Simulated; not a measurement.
# Al8Eu4, PBE: a self-consistent calculation at fixed positions

Program: an electronic-structure code (development build), plane waves with its own PAW datasets. The cell is disordered. It was generated, and needn't be a real material.

## Input

Lengths are in Å, energies in eV and positions fractional. Keys for the starting density, mixing and convergence are left out.

```yaml
crystal:
  lattice:
    - [6.475288, 0.690286, -0.997523]
    - [-0.018305, 6.110712, 0.000335]
    - [-0.38206, 0.468095, 7.489943]
  atoms:
    - { symbol: Al, position: [0.746279, 0.950829, 0.480719] }
    - { symbol: Al, position: [0.106994, 0.732043, 0.492917] }
    - { symbol: Al, position: [0.262717, 0.344544, 0.964014] }
    - { symbol: Al, position: [0.012283, 0.408637, 0.181988] }
    - { symbol: Al, position: [0.582677, 0.881784, 0.154061] }
    - { symbol: Al, position: [0.350583, 0.849899, 0.843287] }
    - { symbol: Al, position: [0.659432, 0.272049, 0.066055] }
    - { symbol: Al, position: [0.572699, 0.125702, 0.722745] }
    - { symbol: Eu, position: [0.105772, 0.225165, 0.57855] }
    - { symbol: Eu, position: [0.029386, 0.925598, 0.081136] }
    - { symbol: Eu, position: [0.773329, 0.579541, 0.776278] }
    - { symbol: Eu, position: [0.463416, 0.484077, 0.357276] }
kpoints:
  mp_grid: { grid: [3, 3, 3], shift: [0.0, 0.0, 0.0] }
magnetization:
  spin_polarized: false
scf:
  occupations: { method: fermi_dirac }
  lower_state_search: "off"
hamiltonian:
  pseudopotentials: { kind: paw }
  xc: pbe
basis:
  ecutwfc: 420
```

## Result

- Free energy: -39339.4338 eV per cell, -3278.2861 eV per atom (its zero depends on the PAW datasets)
- Energy extrapolated to zero smearing: -39337.7536 eV per cell
- Valence electrons: 92
- k-points at the start of the run: 14
- Spin: not polarised

Electrons near each atom are the smooth valence density's integral over a sphere (radii in Å: Al 1.40, Eu 1.40). The spheres may overlap, only waves up to 11 Å⁻¹ are summed, and the values aren't ionic charges.

| Atom | Electrons |
|---|---|
| Al 1 | 2.09 |
| Al 2 | 1.99 |
| Al 3 | 2.01 |
| Al 4 | 2.12 |
| Al 5 | 2.08 |
| Al 6 | 2.03 |
| Al 7 | 2.22 |
| Al 8 | 2.08 |
| Eu 9 | 14.82 |
| Eu 10 | 14.77 |
| Eu 11 | 14.79 |
| Eu 12 | 14.78 |

Long-wave Fourier components of the smooth valence density, as its integral over the cell times exp(-iG·r), in electrons:

| h k l | d, Å | Re | Im |
|---|---|---|---|
| 0 0 1 | 7.345 | -4.12 | 2.26 |
| 1 0 0 | 6.418 | 11.2 | -0.03 |
| 0 1 0 | 6.057 | -9.05 | -2.92 |
| 1 0 -1 | 5.405 | 18.9 | -0.42 |
| 0 1 1 | 4.879 | 14.5 | 10.7 |
| 1 1 0 | 4.686 | 8.13 | -10.5 |
| 0 1 -1 | 4.491 | 10.6 | 18.3 |
| 1 0 1 | 4.411 | -2.48 | 15.5 |
| 1 -1 0 | 4.170 | 30.5 | -7.16 |
| 1 1 -1 | 4.107 | -12.5 | 29.1 |
| 1 -1 -1 | 3.963 | -13.0 | -9.60 |
| 1 1 1 | 3.811 | 23.5 | -16.6 |
| 0 0 2 | 3.672 | 0.16 | -5.50 |
| 1 0 -2 | 3.508 | 18.6 | 11.4 |

This state isn't known to be the ground state.
